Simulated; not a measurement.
# TlSc3B, a composed functional: a self-consistent calculation at fixed positions

Program: an electronic-structure code (development build), plane waves with its own PAW datasets. The cell is strained, with displaced atoms. It was generated, and needn't be a real material.

## Input

Lengths are in Å, energies in eV and positions fractional. Keys for the starting density, mixing and convergence are left out.

```yaml
crystal:
  lattice:
    - [4.61267, -0.014973, -0.030661]
    - [-0.014973, 4.598144, -0.0295]
    - [-0.030661, -0.0295, 4.518322]
  atoms:
    - { symbol: Tl, position: [0.00739, 0.022981, 0.991783] }
    - { symbol: Sc, position: [0.986776, 0.498999, 0.509327] }
    - { symbol: Sc, position: [0.48493, 0.987773, 0.524966] }
    - { symbol: Sc, position: [0.504144, 0.496669, 0.002363] }
    - { symbol: B, position: [0.465237, 0.485733, 0.509528] }
kpoints:
  mp_grid: { grid: [2, 2, 2], shift: [0, 0, 0] }
magnetization:
  spin_polarized: false
scf:
  occupations: { method: cold, width: 0.0403 }
hamiltonian:
  pseudopotentials: { kind: paw }
  xc: { preset: r2scan0, exx: 0.37 }
basis:
  ecutwfc: 500
```

## Result

The hybrid ran on the mesh above. Its free energy and density were then corrected to a 4×4×4 mesh, by adding the change that an r2SCAN run showed between the two meshes.

- Free energy: -18032.2941 eV per cell, -3606.4588 eV per atom (its zero depends on the PAW datasets)
- Valence electrons: 49
- k-points at the start of the run: 8
- Spin: not polarised

Electrons near each atom are the smooth valence density's integral over a sphere (radii in Å: Tl 1.40, Sc 1.40, B 1.15). The spheres may overlap, only waves up to 11 Å⁻¹ are summed, and the values aren't ionic charges.

| Atom | Electrons |
|---|---|
| Tl 1 | 11.49 |
| Sc 2 | 9.55 |
| Sc 3 | 9.54 |
| Sc 4 | 9.58 |
| B 5 | 3.10 |

Long-wave Fourier components of the smooth valence density, as its integral over the cell times exp(-iG·r), in electrons:

| h k l | d, Å | Re | Im |
|---|---|---|---|
| 1 0 0 | 4.612 | -0.86 | -0.89 |
| 0 1 0 | 4.598 | -1.05 | -1.21 |
| 0 0 1 | 4.518 | -0.80 | 2.31 |
| 1 -1 0 | 3.267 | 2.72 | 0.05 |
| 1 0 -1 | 3.249 | 2.49 | 0.55 |
| 1 1 0 | 3.245 | 2.65 | -2.63 |
| 0 1 -1 | 3.244 | 2.74 | -2.53 |
| 1 0 1 | 3.206 | 2.64 | 0.00 |
| 0 1 1 | 3.202 | 2.65 | -0.52 |
| 1 1 -1 | 2.659 | 21.0 | 0.81 |
| 1 -1 -1 | 2.648 | 21.2 | 1.56 |
| 1 -1 1 | 2.647 | 21.2 | -0.21 |
| 1 1 1 | 2.613 | 21.1 | -0.95 |
| 2 0 0 | 2.306 | 19.7 | 1.38 |

This state isn't known to be the ground state.
